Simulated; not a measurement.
# Sm4Li4Ga4, r2SCAN +U: a self-consistent calculation at fixed positions

Program: an electronic-structure code (development build), plane waves with its own PAW datasets. The cell is a known structure type with other elements put in, at an estimated volume. It was generated, and needn't be a real material.

## Input

Lengths are in Å, energies in eV and positions fractional. Keys for the starting density, mixing and convergence are left out.

```yaml
crystal:
  lattice:
    - [4.56315844, 4.56315844, 0.0]
    - [0.0, 4.56315844, 7.49248452]
    - [4.56315844, 0.0, 7.49248452]
  atoms:
    - { symbol: Sm, position: [0.0, 0.0, 0.0], spin: 5.0 }
    - { symbol: Sm, position: [0.5, 0.5, 0.5], spin: -5.0 }
    - { symbol: Sm, position: [0.0, 0.5, 0.5], spin: 5.0 }
    - { symbol: Sm, position: [0.5, 0.0, 0.0], spin: -5.0 }
    - { symbol: Li, position: [0.430805, 0.569195, 0.069195] }
    - { symbol: Li, position: [0.930805, 0.069195, 0.569195] }
    - { symbol: Li, position: [0.069195, 0.430805, 0.930805] }
    - { symbol: Li, position: [0.569195, 0.930805, 0.430805] }
    - { symbol: Ga, position: [0.137855, 0.862145, 0.362145] }
    - { symbol: Ga, position: [0.637855, 0.362145, 0.862145] }
    - { symbol: Ga, position: [0.362145, 0.137855, 0.637855] }
    - { symbol: Ga, position: [0.862145, 0.637855, 0.137855] }
kpoints:
  mp_grid: { grid: [3, 3, 3], shift: [0.0, 0.0, 0.0] }
magnetization:
  spin_polarized: true
scf:
  occupations: { method: fermi_dirac }
hamiltonian:
  pseudopotentials: { kind: paw }
  xc: r2scan
  hubbard:
    projectors: all-electron-ortho-atomic
    sites: [{ species: Sm, l: f, u_eff: 6.4 }]
basis:
  ecutwfc: 500
```

## Result

- Free energy: -49009.5935 eV per cell, -4084.1328 eV per atom (its zero depends on the PAW datasets)
- Energy extrapolated to zero smearing: -49009.4634 eV per cell
- Valence electrons: 128
- k-points at the start of the run: 14 (the crystal's symmetry wasn't imposed)
- Spin: collinear
- Total spin moment of the cell: about 0.0 μB

Electrons near each atom are the smooth valence density's integral over a sphere (radii in Å: Sm 1.40, Li 1.40, Ga 1.40). The spheres may overlap, only waves up to 11 Å⁻¹ are summed, and the values aren't ionic charges. The spin moments are the program's own, from other spheres that don't overlap.

| Atom | Electrons | Spin moment, μB |
|---|---|---|
| Sm 1 | 14.09 | 5.91 |
| Sm 2 | 14.09 | -5.91 |
| Sm 3 | 14.09 | 5.91 |
| Sm 4 | 14.09 | -5.91 |
| Li 5 | 2.36 | 0.00 |
| Li 6 | 2.36 | 0.00 |
| Li 7 | 2.36 | 0.00 |
| Li 8 | 2.36 | 0.00 |
| Ga 9 | 12.02 | -0.01 |
| Ga 10 | 12.02 | 0.01 |
| Ga 11 | 12.02 | 0.01 |
| Ga 12 | 12.02 | -0.01 |

Long-wave Fourier components of the smooth valence density, as its integral over the cell times exp(-iG·r), in electrons:

| h k l | d, Å | Re | Im |
|---|---|---|---|
| 0 1 1 | 7.492 | 57.9 | 0.00 |
| 1 0 -1 | 3.897 | 0.00 | 34.4 |
| 1 1 2 | 3.897 | 0.00 | 34.4 |
| 1 -1 0 | 3.897 | 0.00 | -34.4 |
| 1 2 1 | 3.897 | 0.00 | -34.4 |
| 0 2 2 | 3.746 | 2.53 | 0.00 |
| 0 1 -1 | 3.227 | -7.52 | 0.00 |
| 2 1 1 | 3.227 | -7.50 | 0.00 |
| 0 0 2 | 2.963 | 33.3 | 0.00 |
| 0 2 0 | 2.963 | 33.3 | 0.00 |
| 2 0 0 | 2.963 | 33.3 | 0.00 |
| 2 2 2 | 2.963 | 33.3 | 0.00 |
| 1 2 3 | 2.896 | 0.01 | 18.5 |
| 1 3 2 | 2.896 | 0.01 | -18.5 |

This state isn't known to be the ground state. An open f shell has many self-consistent states, and a run often ends in a higher one.
